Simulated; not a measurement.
# B4Ho2, PBE: a self-consistent calculation at fixed positions

Program: an electronic-structure code (development build), plane waves with its own PAW datasets. The cell matches entry 1510717 of the Crystallography Open Database, at 0.996 times its volume per atom.

## Input

Lengths are in Å, energies in eV and positions fractional. Keys for the starting density, mixing and convergence are left out.

```yaml
crystal:
  lattice:
    - [1.63809337, 2.8372616, 0.0]
    - [4.91428012, -2.8372616, 0.0]
    - [0.0, 0.0, 3.8074063]
  atoms:
    - { symbol: B, position: [0.0, 0.3333, 0.5] }
    - { symbol: B, position: [0.5, 0.8333, 0.5] }
    - { symbol: B, position: [0.49995, 0.16665, 0.5] }
    - { symbol: B, position: [0.99995, 0.66665, 0.5] }
    - { symbol: Ho, position: [0.0, 0.0, 0.0], spin: 4.0 }
    - { symbol: Ho, position: [0.5, 0.5, 0.0], spin: 4.0 }
kpoints:
  mp_grid: { grid: [6, 3, 5], shift: [0.5, 0.0, 0.0] }
magnetization:
  spin_polarized: true
scf:
  occupations: { method: gaussian, width: 0.0777 }
hamiltonian:
  pseudopotentials: { kind: paw }
  xc: pbe
basis:
  ecutwfc: 420
```

## Result

- Free energy: -23265.1195 eV per cell, -3877.5199 eV per atom (its zero depends on the PAW datasets)
- Energy extrapolated to zero smearing: -23265.1165 eV per cell
- Valence electrons: 54
- k-points at the start of the run: 45 (the crystal's symmetry wasn't imposed)
- Spin: collinear
- Total spin moment of the cell: about 7.7 μB

Electrons near each atom are the smooth valence density's integral over a sphere (radii in Å: B 1.15, Ho 1.40). The spheres may overlap, only waves up to 11 Å⁻¹ are summed, and the values aren't ionic charges. The spin moments are the program's own, from other spheres that don't overlap.

| Atom | Electrons | Spin moment, μB |
|---|---|---|
| B 1 | 2.98 | -0.01 |
| B 2 | 2.98 | 0.00 |
| B 3 | 2.98 | 0.00 |
| B 4 | 2.98 | -0.01 |
| Ho 5 | 19.09 | 3.83 |
| Ho 6 | 19.09 | 3.83 |

Long-wave Fourier components of the smooth valence density, as its integral over the cell times exp(-iG·r), in electrons:

| h k l | d, Å | Re | Im |
|---|---|---|---|
| 0 0 1 | 3.807 | 23.6 | 0.00 |
| 1 -1 0 | 2.837 | 23.2 | 0.00 |
| 0 2 0 | 2.837 | 23.2 | 0.00 |
| 1 1 0 | 2.837 | 23.2 | 0.00 |
| 1 -1 1 | 2.275 | 22.9 | 0.00 |
| 1 -1 -1 | 2.275 | 22.9 | 0.00 |
| 0 2 1 | 2.275 | 22.9 | 0.00 |
| 0 2 -1 | 2.275 | 22.9 | 0.00 |
| 1 1 1 | 2.275 | 22.9 | 0.00 |
| 1 1 -1 | 2.275 | 22.9 | 0.00 |
| 1 -2 0 | 2.145 | -0.03 | 0.00 |
| 1 2 0 | 2.145 | -0.02 | 0.00 |
| 0 0 2 | 1.904 | 18.7 | 0.00 |
| 1 -3 0 | 1.638 | 14.3 | 0.00 |

This state isn't known to be the ground state. An open f shell has many self-consistent states, and a run often ends in a higher one.
